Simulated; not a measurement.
# NpN2, r2SCAN: a self-consistent calculation at fixed positions

Program: an electronic-structure code (development build), plane waves with its own PAW datasets. The cell matches entry 4117452 of the Crystallography Open Database, at 1.023 times its volume per atom.

## Input

Lengths are in Å, energies in eV and positions fractional. Keys for the starting density, mixing and convergence are left out.

```yaml
crystal:
  lattice:
    - [0.0, 2.682132, 2.682132]
    - [2.682132, 0.0, 2.682132]
    - [2.682132, 2.682132, 0.0]
  atoms:
    - { symbol: Np, position: [0.0, 0.0, 0.0] }
    - { symbol: "N", position: [0.25, 0.25, 0.25] }
    - { symbol: "N", position: [0.75, 0.75, 0.75] }
kpoints:
  mp_grid: { grid: [6, 6, 6], shift: [0.0, 0.0, 0.0] }
magnetization:
  spin_polarized: false
scf:
  occupations: { method: fermi_dirac }
  lower_state_search: standard
hamiltonian:
  pseudopotentials: { kind: paw }
  xc: r2scan
basis:
  ecutwfc: 500
```

## Result

- Free energy: -15344.7261 eV per cell, -5114.9087 eV per atom (its zero depends on the PAW datasets)
- Energy extrapolated to zero smearing: -15344.6512 eV per cell
- Valence electrons: 25
- k-points at the start of the run: 16
- Spin: not polarised

Electrons near each atom are the smooth valence density's integral over a sphere (radii in Å: Np 1.40, N 1.02). The spheres may overlap, only waves up to 11 Å⁻¹ are summed, and the values aren't ionic charges.

| Atom | Electrons |
|---|---|
| Np 1 | 12.25 |
| N 2 | 4.88 |
| N 3 | 4.88 |

Long-wave Fourier components of the smooth valence density, as the integral over the cell of the density times exp(-iG·r), in electrons:

| h k l | d, Å | Re | Im |
|---|---|---|---|
| 0 0 1 | 3.097 | 6.70 | 0.00 |
| 0 1 0 | 3.097 | 6.70 | 0.00 |
| 1 0 0 | 3.097 | 6.70 | 0.00 |
| 1 1 1 | 3.097 | 6.70 | 0.00 |
| 0 1 1 | 2.682 | -0.89 | 0.00 |
| 1 0 1 | 2.682 | -0.89 | 0.00 |
| 1 1 0 | 2.682 | -0.89 | 0.00 |
| 1 2 1 | 1.897 | 6.02 | 0.00 |
| 2 1 1 | 1.897 | 6.02 | 0.00 |
| 0 1 -1 | 1.897 | 6.02 | 0.00 |
| 1 0 -1 | 1.897 | 6.02 | 0.00 |
| 1 1 2 | 1.897 | 6.02 | 0.00 |
| 1 -1 0 | 1.897 | 6.02 | 0.00 |
| 0 1 2 | 1.617 | 1.15 | 0.00 |

This state isn't known to be the ground state.
